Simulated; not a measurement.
# Ho2N2, r2SCAN +U: a self-consistent calculation at fixed positions

Program: an electronic-structure code (development build), plane waves with its own PAW datasets. The cell is a known structure type with other elements put in, at an estimated volume. It was generated, and needn't be a real material.

## Input

Lengths are in Å, energies in eV and positions fractional. Keys for the starting density, mixing and convergence are left out.

```yaml
crystal:
  lattice:
    - [2.37222872, 2.37222872, 0.0]
    - [-2.37222872, 2.37222872, 0.0]
    - [0.0, 0.0, 4.74445745]
  atoms:
    - { symbol: Ho, position: [0.0, 0.0, 0.0], spin: 4.0 }
    - { symbol: Ho, position: [0.5, 0.5, 0.5], spin: 4.0 }
    - { symbol: "N", position: [0.0, 0.0, 0.5] }
    - { symbol: "N", position: [0.5, 0.5, 0.0] }
kpoints:
  mp_grid: { grid: [5, 5, 4], shift: [0.0, 0.0, 0.0] }
magnetization:
  spin_polarized: true
scf:
  occupations: { method: fermi_dirac, width: 0.0467 }
hamiltonian:
  pseudopotentials: { kind: paw }
  xc: r2scan
  hubbard:
    projectors: all-electron-ortho-atomic
    sites: [{ species: Ho, l: f, u_eff: 5.03 }]
basis:
  ecutwfc: 500
```

## Result

- Free energy: -23440.8049 eV per cell, -5860.2012 eV per atom (its zero depends on the PAW datasets)
- Energy extrapolated to zero smearing: -23440.8039 eV per cell
- Valence electrons: 52
- k-points at the start of the run: 51 (the crystal's symmetry wasn't imposed)
- Spin: collinear
- Total spin moment of the cell: about 8.0 μB

Electrons near each atom are the smooth valence density's integral over a sphere (radii in Å: Ho 1.40, N 1.02). The spheres may overlap, only waves up to 11 Å⁻¹ are summed, and the values aren't ionic charges. The spin moments are the program's own, from other spheres that don't overlap.

| Atom | Electrons | Spin moment, μB |
|---|---|---|
| Ho 1 | 19.10 | 3.98 |
| Ho 2 | 19.10 | 3.98 |
| N 3 | 4.97 | -0.07 |
| N 4 | 4.97 | -0.07 |

Long-wave Fourier components of the smooth valence density, as its integral over the cell times exp(-iG·r), in electrons:

| h k l | d, Å | Re | Im |
|---|---|---|---|
| 0 1 1 | 2.739 | 18.6 | 0.00 |
| 0 1 -1 | 2.739 | 18.6 | 0.00 |
| 1 0 1 | 2.739 | 18.6 | 0.00 |
| 1 0 -1 | 2.739 | 18.6 | 0.00 |
| 0 0 2 | 2.372 | 27.9 | 0.00 |
| 1 1 0 | 2.372 | 27.9 | 0.00 |
| 1 -1 0 | 2.372 | 27.9 | 0.00 |
| 1 1 2 | 1.677 | 17.1 | 0.00 |
| 1 1 -2 | 1.677 | 17.1 | 0.00 |
| 1 -1 2 | 1.677 | 17.1 | 0.00 |
| 1 -1 -2 | 1.677 | 17.1 | 0.00 |
| 0 2 0 | 1.677 | 17.1 | 0.00 |
| 2 0 0 | 1.677 | 17.1 | 0.00 |
| 0 1 3 | 1.431 | 9.07 | 0.00 |

This state isn't known to be the ground state. An open f shell has many self-consistent states, and a run often ends in a higher one.
